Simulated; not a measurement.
# AgBiSe2, a composed functional: a self-consistent calculation at fixed positions

Program: an electronic-structure code (development build), plane waves with its own PAW datasets. The cell matches entry 9011022 of the Crystallography Open Database, at 1.049 times its volume per atom.

## Input

Lengths are in Å, energies in eV and positions fractional. Keys for the starting density, mixing and convergence are left out.

```yaml
crystal:
  lattice:
    - [1.25501, -4.041774, 0.0]
    - [0.0, 2.215725, -3.605769]
    - [5.880821, 4.041774, 0.0]
  atoms:
    - { symbol: Ag, position: [0.0, 0.0, 0.0] }
    - { symbol: Bi, position: [0.5, 0.5, 0.5] }
    - { symbol: Se, position: [0.26, 0.74, 0.78] }
    - { symbol: Se, position: [0.74, 0.26, 0.22] }
kpoints:
  mp_grid: { grid: [3, 3, 2], shift: [0, 0, 0] }
magnetization:
  spin_polarized: false
scf:
  occupations: { method: fermi_dirac }
hamiltonian:
  pseudopotentials: { kind: paw }
  xc:
    exchange: pbe
    correlation: pbe
    exx: { coeff: 0.2, omega: 0.289 }
basis:
  ecutwfc: 420
```

## Result

The hybrid ran on the mesh above. Its free energy and density were then corrected to a 5×5×3 mesh, by adding the change that a PBE run showed between the two meshes.

- Free energy: -30934.0895 eV per cell, -7733.5224 eV per atom (its zero depends on the PAW datasets)
- Valence electrons: 66
- k-points at the start of the run: 8
- Spin: not polarised

Electrons near each atom are the smooth valence density's integral over a sphere (radii in Å: Ag 1.40, Bi 1.40, Se 1.40). The spheres may overlap, only waves up to 11 Å⁻¹ are summed, and the values aren't ionic charges.

| Atom | Electrons |
|---|---|
| Ag 1 | 17.90 |
| Bi 2 | 12.53 |
| Se 3 | 14.93 |
| Se 4 | 14.93 |

Long-wave Fourier components of the smooth valence density, as its integral over the cell times exp(-iG·r), in electrons:

| h k l | d, Å | Re | Im |
|---|---|---|---|
| 0 0 1 | 6.705 | 10.1 | 0.00 |
| 1 0 0 | 3.606 | 3.42 | 0.00 |
| 0 1 0 | 3.606 | 3.42 | 0.00 |
| 1 -1 -1 | 3.606 | 3.42 | 0.00 |
| 1 0 -1 | 3.444 | -0.70 | 0.00 |
| 0 1 1 | 3.444 | -0.70 | 0.00 |
| 1 -1 0 | 3.444 | -0.70 | 0.00 |
| 0 0 2 | 3.352 | 0.63 | 0.00 |
| 0 1 -1 | 2.962 | 41.1 | 0.00 |
| 1 0 1 | 2.962 | 41.1 | 0.00 |
| 1 -1 -2 | 2.962 | 41.1 | 0.00 |
| 1 0 -2 | 2.709 | -1.47 | 0.00 |
| 0 1 2 | 2.709 | -1.47 | 0.00 |
| 1 -1 1 | 2.709 | -1.47 | 0.00 |

This state isn't known to be the ground state.
